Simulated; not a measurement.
# CaO2H2, revPBE: a self-consistent calculation at fixed positions

Program: an electronic-structure code (development build), plane waves with its own PAW datasets. The cell is strained, with displaced atoms. It was generated, and needn't be a real material.

## Input

Lengths are in Å, energies in eV and positions fractional. Keys for the starting density, mixing and convergence are left out.

```yaml
crystal:
  lattice:
    - [1.7699, 3.033322, 0.001554]
    - [-1.771527, 3.034261, 0.025364]
    - [-0.032524, 0.021229, 4.888603]
  atoms:
    - { symbol: Ca, position: [0.001555, 0.006572, 0.99516] }
    - { symbol: O, position: [0.324854, 0.342797, 0.229825] }
    - { symbol: O, position: [0.668194, 0.66184, 0.767582] }
    - { symbol: H, position: [0.328755, 0.334432, 0.420679] }
    - { symbol: H, position: [0.66949, 0.665162, 0.561549] }
kpoints:
  mp_grid: { grid: [6, 6, 4], shift: [0.0, 0.5, 0.5] }
magnetization:
  spin_polarized: false
scf:
  occupations: { method: cold, width: 0.277 }
  lower_state_search: "off"
hamiltonian:
  pseudopotentials: { kind: paw }
  xc: revpbe
basis:
  ecutwfc: 420
```

## Result

- Free energy: -2993.5297 eV per cell, -598.7059 eV per atom (its zero depends on the PAW datasets)
- Energy extrapolated to zero smearing: -2993.5297 eV per cell
- Valence electrons: 24
- k-points at the start of the run: 72
- Spin: not polarised

Electrons near each atom are the smooth valence density's integral over a sphere (radii in Å: Ca 1.40, O 0.95, H 0.66). The spheres may overlap, only waves up to 11 Å⁻¹ are summed, and the values aren't ionic charges.

| Atom | Electrons |
|---|---|
| Ca 1 | 8.67 |
| O 2 | 5.91 |
| O 3 | 5.84 |
| H 4 | 1.16 |
| H 5 | 0.96 |

Long-wave Fourier components of the smooth valence density, as its integral over the cell times exp(-iG·r), in electrons:

| h k l | d, Å | Re | Im |
|---|---|---|---|
| 0 0 1 | 4.888 | 7.68 | 0.17 |
| 0 1 0 | 3.059 | 0.23 | -0.18 |
| 1 0 0 | 3.058 | 0.88 | -0.17 |
| 1 1 0 | 3.034 | 0.68 | -0.31 |
| 0 1 1 | 2.612 | -2.35 | 0.01 |
| 1 0 -1 | 2.601 | 12.5 | -0.15 |
| 1 1 1 | 2.588 | 12.4 | 0.05 |
| 1 0 1 | 2.584 | -2.61 | -0.11 |
| 0 1 -1 | 2.575 | 12.0 | -0.54 |
| 1 1 -1 | 2.568 | -2.53 | -0.41 |
| 0 0 2 | 2.444 | -2.51 | 0.22 |
| 0 1 2 | 1.925 | 5.55 | 0.10 |
| 1 0 -2 | 1.916 | 6.62 | -0.14 |
| 1 1 2 | 1.911 | 6.68 | 0.04 |

This state isn't known to be the ground state.
